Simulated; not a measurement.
# Nb2Si4, PBE0: a self-consistent calculation at fixed positions

Program: an electronic-structure code (development build), plane waves with its own PAW datasets. The cell is a known structure type with other elements put in, at an estimated volume. It was generated, and needn't be a real material.

## Input

Lengths are in Å, energies in eV and positions fractional. Keys for the starting density, mixing and convergence are left out.

```yaml
crystal:
  lattice:
    - [0.0, 2.443098, 4.174151]
    - [0.0, -2.443098, 4.174151]
    - [4.305292, 2.443098, 0.0]
  atoms:
    - { symbol: Nb, position: [0.0, 0.0, 0.0], spin: 1.0 }
    - { symbol: Nb, position: [0.25, 0.25, 0.5], spin: 1.0 }
    - { symbol: Si, position: [0.667, 0.333, 0.666] }
    - { symbol: Si, position: [0.333, 0.667, 0.334] }
    - { symbol: Si, position: [0.583, 0.917, 0.834] }
    - { symbol: Si, position: [0.917, 0.583, 0.166] }
kpoints:
  mp_grid: { grid: [3, 3, 3], shift: [0, 0, 0] }
magnetization:
  spin_polarized: true
scf:
  occupations: { method: fermi_dirac }
hamiltonian:
  pseudopotentials: { kind: paw }
  xc: pbe0
basis:
  ecutwfc: 420
```

## Result

The hybrid ran on the mesh above. Its free energy and density were then corrected to a 5×5×4 mesh, by adding the change that a PBE run showed between the two meshes.

- Free energy: -11656.9180 eV per cell, -1942.8197 eV per atom (its zero depends on the PAW datasets)
- Valence electrons: 42
- k-points at the start of the run: 8
- Spin: collinear, with every site's spin moment under 0.01 μB

Electrons near each atom are the smooth valence density's integral over a sphere (radii in Å: Nb 1.40, Si 1.40). The spheres may overlap, only waves up to 11 Å⁻¹ are summed, and the values aren't ionic charges.

| Atom | Electrons |
|---|---|
| Nb 1 | 11.64 |
| Nb 2 | 11.64 |
| Si 3 | 3.67 |
| Si 4 | 3.67 |
| Si 5 | 3.67 |
| Si 6 | 3.67 |

Long-wave Fourier components of the smooth valence density, as its integral over the cell times exp(-iG·r), in electrons:

| h k l | d, Å | Re | Im |
|---|---|---|---|
| 0 1 0 | 3.787 | 6.72 | -6.72 |
| 0 1 -1 | 3.787 | 6.72 | 6.72 |
| 1 0 0 | 3.787 | 6.72 | -6.72 |
| 1 0 1 | 3.787 | 6.72 | 6.72 |
| 1 1 1 | 2.997 | 11.4 | 0.00 |
| 1 1 -1 | 2.997 | 11.4 | 0.00 |
| 0 1 1 | 2.373 | 5.79 | 5.79 |
| 0 1 -2 | 2.373 | 5.79 | -5.79 |
| 1 0 2 | 2.373 | 5.79 | -5.79 |
| 1 0 -1 | 2.373 | 5.79 | 5.79 |
| 1 2 0 | 2.328 | 4.39 | 4.39 |
| 1 2 -1 | 2.328 | 4.39 | -4.39 |
| 2 1 0 | 2.328 | 4.39 | 4.39 |
| 2 1 1 | 2.328 | 4.39 | -4.39 |

This state isn't known to be the ground state.
